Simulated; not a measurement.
# Pr2Tb2Se6, PBE +U: a self-consistent calculation at fixed positions

Program: an electronic-structure code (development build), plane waves with its own PAW datasets. The cell is a known structure type with other elements put in, at an estimated volume. It was generated, and needn't be a real material.

## Input

Lengths are in Å, energies in eV and positions fractional. Keys for the starting density, mixing and convergence are left out.

```yaml
crystal:
  lattice:
    - [4.09465409, 0.0, 0.0]
    - [2.04732654, -6.64312941, 0.0]
    - [0.0, 0.0, -10.08532921]
  atoms:
    - { symbol: Pr, position: [0.74823, 0.50354, 0.75], spin: 2.0 }
    - { symbol: Pr, position: [0.25177, 0.49646, 0.25], spin: -2.0 }
    - { symbol: Tb, position: [0.0, 0.0, 0.0], spin: 6.0 }
    - { symbol: Tb, position: [0.0, 0.0, 0.5], spin: -6.0 }
    - { symbol: Se, position: [0.35622, 0.28756, 0.93766], spin: 0.0 }
    - { symbol: Se, position: [0.64378, 0.71244, 0.43766], spin: 0.0 }
    - { symbol: Se, position: [0.64378, 0.71244, 0.06234], spin: 0.0 }
    - { symbol: Se, position: [0.35622, 0.28756, 0.56234], spin: 0.0 }
    - { symbol: Se, position: [0.08646, 0.82708, 0.75], spin: 0.0 }
    - { symbol: Se, position: [0.91354, 0.17292, 0.25], spin: 0.0 }
kpoints:
  mp_grid: { grid: [5, 3, 2], shift: [0.5, 0.0, 0.5] }
magnetization:
  spin_polarized: true
scf:
  occupations: { method: gaussian, width: 0.0202 }
hamiltonian:
  pseudopotentials: { kind: paw }
  xc: pbe
  hubbard:
    projectors: all-electron-ortho-atomic
    sites:
      - { species: Pr, l: f, u_eff: 2.11 }
      - { species: Se, l: p, u_eff: 0.0 }
    v: [{ species: [Pr, Se], l: [f, p], v: 0.53, r_cut: 3.562 }]
basis:
  ecutwfc: 420
```

## Result

- Free energy: -66589.2750 eV per cell, -6658.9275 eV per atom (its zero depends on the PAW datasets)
- Energy extrapolated to zero smearing: -66589.2750 eV per cell
- Valence electrons: 160
- k-points at the start of the run: 15
- Spin: collinear
- Total spin moment of the cell: about 0.0 μB

Electrons near each atom are the smooth valence density's integral over a sphere (radii in Å: Pr 1.40, Tb 1.40, Se 1.40). The spheres may overlap, only waves up to 11 Å⁻¹ are summed, and the values aren't ionic charges. The spin moments are the program's own, from other spheres that don't overlap.

| Atom | Electrons | Spin moment, μB |
|---|---|---|
| Pr 1 | 10.30 | 2.03 |
| Pr 2 | 10.30 | -2.03 |
| Tb 3 | 16.71 | 5.83 |
| Tb 4 | 16.71 | -5.83 |
| Se 5 | 15.07 | 0.00 |
| Se 6 | 15.07 | 0.00 |
| Se 7 | 15.07 | 0.02 |
| Se 8 | 15.07 | -0.02 |
| Se 9 | 15.17 | -0.02 |
| Se 10 | 15.17 | 0.02 |

Long-wave Fourier components of the smooth valence density, as its integral over the cell times exp(-iG·r), in electrons:

| h k l | d, Å | Re | Im |
|---|---|---|---|
| 0 1 0 | 6.643 | 12.2 | 0.00 |
| 0 1 1 | 5.548 | -4.54 | 0.00 |
| 0 1 -1 | 5.548 | 4.54 | 0.00 |
| 0 0 2 | 5.043 | 23.8 | 0.00 |
| 0 1 2 | 4.017 | 22.7 | 0.00 |
| 0 1 -2 | 4.017 | 22.7 | 0.00 |
| 1 0 0 | 3.913 | 17.3 | 0.00 |
| 1 1 0 | 3.913 | 17.3 | 0.00 |
| 1 0 1 | 3.648 | 13.3 | 0.00 |
| 1 0 -1 | 3.648 | -13.3 | 0.00 |
| 1 1 1 | 3.648 | -13.3 | 0.00 |
| 1 1 -1 | 3.648 | 13.3 | 0.00 |
| 0 2 0 | 3.322 | -17.2 | 0.00 |
| 0 2 1 | 3.155 | -25.9 | 0.00 |

This state isn't known to be the ground state. An open f shell has many self-consistent states, and a run often ends in a higher one.
